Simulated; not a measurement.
# TmS2Rb, r2SCAN: a self-consistent calculation at fixed positions

Program: an electronic-structure code (development build), plane waves with its own PAW datasets. The cell is a known structure type with other elements put in, at an estimated volume. It was generated, and needn't be a real material.

## Input

Lengths are in Å, energies in eV and positions fractional. Keys for the starting density, mixing and convergence are left out.

```yaml
crystal:
  lattice:
    - [1.988255, 3.443752, 0.0]
    - [-1.988255, 3.443752, 0.0]
    - [0.0, -2.295835, 7.544839]
  atoms:
    - { symbol: Tm, position: [0.5, 0.5, 0.5] }
    - { symbol: S, position: [0.2308, 0.2308, 0.6924] }
    - { symbol: S, position: [0.7692, 0.7692, 0.3076] }
    - { symbol: Rb, position: [0.0, 0.0, 0.0] }
kpoints:
  mp_grid: { grid: [5, 5, 3], shift: [0.0, 0.0, 0.0] }
magnetization:
  spin_polarized: false
scf:
  occupations: { method: gaussian, width: 0.0199 }
  lower_state_search: standard
hamiltonian:
  pseudopotentials: { kind: paw }
  xc: r2scan
basis:
  ecutwfc: 500
```

## Result

- Free energy: -18018.9660 eV per cell, -4504.7415 eV per atom (its zero depends on the PAW datasets)
- Energy extrapolated to zero smearing: -18018.9649 eV per cell
- Valence electrons: 44
- k-points at the start of the run: 24
- Spin: not polarised

Electrons near each atom are the smooth valence density's integral over a sphere (radii in Å: Tm 1.40, S 1.32, Rb 1.40). The spheres may overlap, only waves up to 11 Å⁻¹ are summed, and the values aren't ionic charges.

| Atom | Electrons |
|---|---|
| Tm 1 | 20.80 |
| S 2 | 5.40 |
| S 3 | 5.40 |
| Rb 4 | 7.50 |

Long-wave Fourier components of the smooth valence density, as its integral over the cell times exp(-iG·r), in electrons:

| h k l | d, Å | Re | Im |
|---|---|---|---|
| 0 0 1 | 7.545 | -17.4 | 0.00 |
| 0 0 2 | 3.772 | 17.3 | 0.00 |
| 0 1 0 | 3.405 | -11.1 | 0.00 |
| 1 0 0 | 3.405 | -11.1 | 0.00 |
| 1 1 -1 | 3.405 | -11.1 | 0.00 |
| 0 1 -1 | 3.295 | 15.1 | 0.00 |
| 1 0 -1 | 3.295 | 15.1 | 0.00 |
| 1 1 0 | 3.295 | 15.1 | 0.00 |
| 0 1 1 | 2.942 | 24.2 | 0.00 |
| 1 0 1 | 2.942 | 24.2 | 0.00 |
| 1 1 -2 | 2.942 | 24.2 | 0.00 |
| 0 1 -2 | 2.741 | -8.65 | 0.00 |
| 1 0 -2 | 2.741 | -8.65 | 0.00 |
| 1 1 1 | 2.741 | -8.66 | 0.00 |

This state isn't known to be the ground state.
